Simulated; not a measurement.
# Ag2CaReO6Si, a composed functional: a self-consistent calculation at fixed positions

Program: an electronic-structure code (development build), plane waves with its own PAW datasets. The cell is a crystal's, with a point defect. It was generated, and needn't be a real material.

## Input

Lengths are in Å, energies in eV and positions fractional. Keys for the starting density, mixing and convergence are left out.

```yaml
crystal:
  lattice:
    - [-0.014087, 4.07935, 4.053241]
    - [4.07677, -0.055399, 4.094553]
    - [4.063407, 4.107299, -0.042036]
  atoms:
    - { symbol: Ag, position: [0.257415, 0.251661, 0.243722] }
    - { symbol: Ag, position: [0.733679, 0.740282, 0.755106] }
    - { symbol: Ca, position: [0.502665, 0.487096, 0.502327] }
    - { symbol: Re, position: [0.98553, 0.0014, 0.010158] }
    - { symbol: O, position: [0.792524, 0.234818, 0.239816] }
    - { symbol: O, position: [0.22344, 0.79038, 0.245782] }
    - { symbol: O, position: [0.236857, 0.778601, 0.764716] }
    - { symbol: O, position: [0.759754, 0.235601, 0.784126] }
    - { symbol: O, position: [0.243292, 0.246205, 0.753267] }
    - { symbol: O, position: [0.76714, 0.767448, 0.222624] }
    - { symbol: Si, position: [0.617912, 0.053211, 0.943753] }
kpoints:
  mp_grid: { grid: [4, 4, 4], shift: [0.5, 0.0, 0.0] }
magnetization:
  spin_polarized: false
scf:
  occupations: { method: fermi_dirac }
  lower_state_search: "off"
hamiltonian:
  pseudopotentials: { kind: paw }
  xc: { exchange: r2scan, correlation: pbe }
basis:
  ecutwfc: 500
```

## Result

- Free energy: -31950.7026 eV per cell, -2904.6093 eV per atom (its zero depends on the PAW datasets)
- Energy extrapolated to zero smearing: -31950.6483 eV per cell
- Valence electrons: 103
- k-points at the start of the run: 32
- Spin: not polarised

Electrons near each atom are the smooth valence density's integral over a sphere (radii in Å: Ag 1.40, Ca 1.40, Re 1.40, O 0.95, Si 1.40). The spheres may overlap, only waves up to 11 Å⁻¹ are summed, and the values aren't ionic charges.

| Atom | Electrons |
|---|---|
| Ag 1 | 17.99 |
| Ag 2 | 17.97 |
| Ca 3 | 9.07 |
| Re 4 | 14.96 |
| O 5 | 5.74 |
| O 6 | 5.67 |
| O 7 | 5.69 |
| O 8 | 6.27 |
| O 9 | 5.67 |
| O 10 | 5.86 |
| Si 11 | 7.27 |

Long-wave Fourier components of the smooth valence density, as its integral over the cell times exp(-iG·r), in electrons:

| h k l | d, Å | Re | Im |
|---|---|---|---|
| 0 1 0 | 4.773 | 8.90 | -1.68 |
| 0 0 1 | 4.753 | 10.2 | 0.13 |
| 1 0 0 | 4.710 | 3.34 | 2.27 |
| 1 1 1 | 4.689 | 5.70 | 1.05 |
| 1 0 1 | 4.120 | -3.70 | -0.37 |
| 1 1 0 | 4.094 | -2.95 | 0.58 |
| 0 1 1 | 4.077 | -0.37 | -2.01 |
| 0 1 -1 | 2.934 | 30.6 | 1.46 |
| 1 -1 0 | 2.908 | 29.0 | 0.05 |
| 1 0 -1 | 2.889 | 28.8 | 5.45 |
| 1 2 1 | 2.889 | 28.5 | 3.83 |
| 1 1 2 | 2.888 | 28.5 | 5.63 |
| 2 1 1 | 2.875 | 28.4 | 0.90 |
| 1 -1 1 | 2.499 | 0.31 | 0.59 |

This state isn't known to be the ground state.
